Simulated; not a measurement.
# Cr2O4H2F, r2SCAN: a self-consistent calculation at fixed positions

Program: an electronic-structure code (development build), plane waves with its own PAW datasets. The cell is a crystal's, with a point defect. It was generated, and needn't be a real material.

## Input

Lengths are in Å, energies in eV and positions fractional. Keys for the starting density, mixing and convergence are left out.

```yaml
crystal:
  lattice:
    - [5.224776, 0.053232, -0.06292]
    - [0.047323, 4.675294, 0.013289]
    - [-0.038258, 0.009089, 3.247183]
  atoms:
    - { symbol: Cr, position: [0.995212, 0.246133, 0.000659] }
    - { symbol: Cr, position: [0.48867, 0.756187, 0.492958] }
    - { symbol: O, position: [0.322812, 0.48225, 0.019608] }
    - { symbol: O, position: [0.814039, 0.499879, 0.492638] }
    - { symbol: O, position: [0.603014, 0.0108, 0.993021] }
    - { symbol: O, position: [0.13409, 0.008914, 0.490775] }
    - { symbol: H, position: [0.504134, 0.214182, 0.989594] }
    - { symbol: H, position: [0.020141, 0.790529, 0.504624] }
    - { symbol: F, position: [0.483648, 0.293323, 0.681269] }
kpoints:
  mp_grid: { grid: [4, 4, 6], shift: [0.5, 0.5, 0.5] }
magnetization:
  spin_polarized: false
scf:
  occupations: { method: fermi_dirac }
  lower_state_search: "off"
hamiltonian:
  pseudopotentials: { kind: paw }
  xc: r2scan
basis:
  ecutwfc: 500
```

## Result

- Free energy: -9870.9781 eV per cell, -1096.7753 eV per atom (its zero depends on the PAW datasets)
- Energy extrapolated to zero smearing: -9870.7722 eV per cell
- Valence electrons: 61
- k-points at the start of the run: 48
- Spin: not polarised

Electrons near each atom are the smooth valence density's integral over a sphere (radii in Å: Cr 1.40, O 0.95, H 0.66, F 0.96). The spheres may overlap, only waves up to 11 Å⁻¹ are summed, and the values aren't ionic charges.

| Atom | Electrons |
|---|---|
| Cr 1 | 13.13 |
| Cr 2 | 13.18 |
| O 3 | 5.60 |
| O 4 | 5.58 |
| O 5 | 5.81 |
| O 6 | 5.72 |
| H 7 | 1.18 |
| H 8 | 0.64 |
| F 9 | 6.94 |

Long-wave Fourier components of the smooth valence density, as its integral over the cell times exp(-iG·r), in electrons:

| h k l | d, Å | Re | Im |
|---|---|---|---|
| 1 0 0 | 5.223 | -7.32 | -1.81 |
| 0 1 0 | 4.675 | -0.64 | -7.28 |
| 1 1 0 | 3.519 | 0.95 | -13.9 |
| 1 -1 0 | 3.448 | 0.88 | 12.3 |
| 0 0 1 | 3.246 | -2.43 | 3.73 |
| 1 0 -1 | 2.787 | 9.27 | 3.73 |
| 1 0 1 | 2.728 | 8.87 | -5.14 |
| 0 1 1 | 2.674 | 5.28 | -16.9 |
| 0 1 -1 | 2.659 | -4.14 | -15.7 |
| 2 0 0 | 2.611 | 17.8 | 0.69 |
| 1 1 -1 | 2.400 | 1.69 | 9.89 |
| 1 -1 -1 | 2.388 | -6.83 | 12.0 |
| 1 1 1 | 2.373 | -7.42 | 10.5 |
| 1 -1 1 | 2.340 | 1.91 | 13.9 |

This state isn't known to be the ground state.
